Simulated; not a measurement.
# P2K4Be, r2SCAN: a self-consistent calculation at fixed positions

Program: an electronic-structure code (development build), plane waves with its own PAW datasets. The cell is strained, with displaced atoms. It was generated, and needn't be a real material.

## Input

Lengths are in Å, energies in eV and positions fractional. Keys for the starting density, mixing and convergence are left out.

```yaml
crystal:
  lattice:
    - [5.67937, -0.183834, 0.235018]
    - [-2.99889, 4.925762, -0.121594]
    - [0.458467, -3.229632, 8.458895]
  atoms:
    - { symbol: P, position: [0.081502, 0.169752, 0.242982] }
    - { symbol: P, position: [0.934673, 0.855943, 0.759019] }
    - { symbol: K, position: [0.364206, 0.753086, 0.133537] }
    - { symbol: K, position: [0.625461, 0.226675, 0.860745] }
    - { symbol: K, position: [0.204254, 0.422268, 0.629179] }
    - { symbol: K, position: [0.794557, 0.586223, 0.37362] }
    - { symbol: Be, position: [0.99682, 0.990356, 0.005681] }
kpoints:
  mp_grid: { grid: [4, 4, 2], shift: [0.5, 0.0, 0.0] }
magnetization:
  spin_polarized: false
scf:
  occupations: { method: fermi_dirac }
  lower_state_search: "off"
hamiltonian:
  pseudopotentials: { kind: paw }
  xc: r2scan
basis:
  ecutwfc: 500
```

## Result

- Free energy: -7785.0326 eV per cell, -1112.1475 eV per atom (its zero depends on the PAW datasets)
- Energy extrapolated to zero smearing: -7785.0325 eV per cell
- Valence electrons: 48
- k-points at the start of the run: 16
- Spin: not polarised

Electrons near each atom are the smooth valence density's integral over a sphere (radii in Å: P 1.39, K 1.40, Be 1.31). The spheres may overlap, only waves up to 11 Å⁻¹ are summed, and the values aren't ionic charges.

| Atom | Electrons |
|---|---|
| P 1 | 4.45 |
| P 2 | 4.40 |
| K 3 | 7.84 |
| K 4 | 7.84 |
| K 5 | 7.83 |
| K 6 | 7.83 |
| Be 7 | 2.00 |

Long-wave Fourier components of the smooth valence density, as the integral over the cell of the density times exp(-iG·r), in electrons:

| h k l | d, Å | Re | Im |
|---|---|---|---|
| 0 0 1 | 8.434 | 1.54 | 0.24 |
| 1 -1 0 | 4.862 | 0.12 | 0.57 |
| 1 -1 1 | 4.790 | -7.12 | -0.23 |
| 0 1 -1 | 4.739 | 1.40 | -0.84 |
| 1 0 0 | 4.726 | 2.28 | -0.59 |
| 0 1 0 | 4.513 | -5.51 | 0.12 |
| 1 0 -1 | 4.344 | -5.82 | -0.21 |
| 0 0 2 | 4.217 | -7.95 | -0.06 |
| 1 0 1 | 3.932 | -7.66 | -0.55 |
| 0 1 -2 | 3.833 | -7.58 | -0.12 |
| 1 -1 -1 | 3.803 | -7.04 | 0.76 |
| 1 -1 2 | 3.702 | 16.4 | 0.03 |
| 0 1 1 | 3.497 | 16.9 | 0.68 |
| 1 0 -2 | 3.346 | 16.5 | 0.39 |

This state isn't known to be the ground state.
